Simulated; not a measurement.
# Ni2Si2Tm, PBE +U: a self-consistent calculation at fixed positions

Program: an electronic-structure code (development build), plane waves with its own PAW datasets. The cell matches entry 1537820 of the Crystallography Open Database, at 0.998 times its volume per atom.

## Input

Lengths are in Å, energies in eV and positions fractional. Keys for the starting density, mixing and convergence are left out.

```yaml
crystal:
  lattice:
    - [-1.95585121, 1.95585121, 4.75520698]
    - [1.95585121, -1.95585121, 4.75520698]
    - [1.95585121, 1.95585121, -4.75520698]
  atoms:
    - { symbol: Ni, position: [0.75, 0.25, 0.5], spin: 1.4 }
    - { symbol: Ni, position: [0.25, 0.75, 0.5], spin: 1.4 }
    - { symbol: Si, position: [0.375, 0.375, 0.0] }
    - { symbol: Si, position: [0.625, 0.625, 0.0] }
    - { symbol: Tm, position: [0.0, 0.0, 0.0], spin: 1.4 }
  symmetry: { detect: false, time_reversal: true }
kpoints:
  mp_grid: { grid: [5, 5, 6], shift: [0.0, 0.0, 0.0] }
magnetization:
  spin_polarized: true
scf:
  occupations: { method: fermi_dirac }
hamiltonian:
  pseudopotentials: { kind: paw }
  xc: pbe
  hubbard:
    projectors: all-electron-ortho-atomic
    sites:
      - { species: Ni, l: d, u_eff: 2.25 }
      - { species: Tm, l: f, u_eff: 4.94 }
basis:
  ecutwfc: 420
```

## Result

- Free energy: -25863.5255 eV per cell, -5172.7051 eV per atom (its zero depends on the PAW datasets)
- Energy extrapolated to zero smearing: -25863.4519 eV per cell
- Valence electrons: 67
- k-points at the start of the run: 76
- Spin: collinear
- Total spin moment of the cell: about 1.8 μB

Electrons near each atom are the smooth valence density's integral over a sphere (radii in Å: Ni 1.38, Si 1.40, Tm 1.40). The spheres may overlap, only waves up to 11 Å⁻¹ are summed, and the values aren't ionic charges. The spin moments are the program's own, from other spheres that don't overlap.

| Atom | Electrons | Spin moment, μB |
|---|---|---|
| Ni 1 | 18.13 | 0.01 |
| Ni 2 | 18.13 | 0.01 |
| Si 3 | 3.82 | 0.00 |
| Si 4 | 3.82 | 0.00 |
| Tm 5 | 20.87 | 1.73 |

Long-wave Fourier components of the smooth valence density, as its integral over the cell times exp(-iG·r), in electrons:

| h k l | d, Å | Re | Im |
|---|---|---|---|
| 1 1 -1 | 4.755 | -12.8 | 0.00 |
| 0 1 0 | 3.618 | 14.9 | 0.00 |
| 0 1 -1 | 3.618 | 14.9 | 0.00 |
| 1 0 0 | 3.618 | 14.9 | 0.00 |
| 1 0 -1 | 3.618 | 14.9 | 0.00 |
| 0 0 1 | 2.766 | -9.70 | 0.00 |
| 1 -1 0 | 2.766 | -9.70 | 0.00 |
| 2 1 -2 | 2.463 | 14.4 | 0.00 |
| 1 2 -2 | 2.463 | 14.4 | 0.00 |
| 1 2 -1 | 2.463 | 14.4 | 0.00 |
| 2 1 -1 | 2.463 | 14.4 | 0.00 |
| 2 0 -1 | 2.391 | 37.4 | 0.00 |
| 0 2 -1 | 2.391 | 37.4 | 0.00 |
| 1 1 0 | 2.391 | 37.4 | 0.00 |

This state isn't known to be the ground state. An open f shell has many self-consistent states, and a run often ends in a higher one.
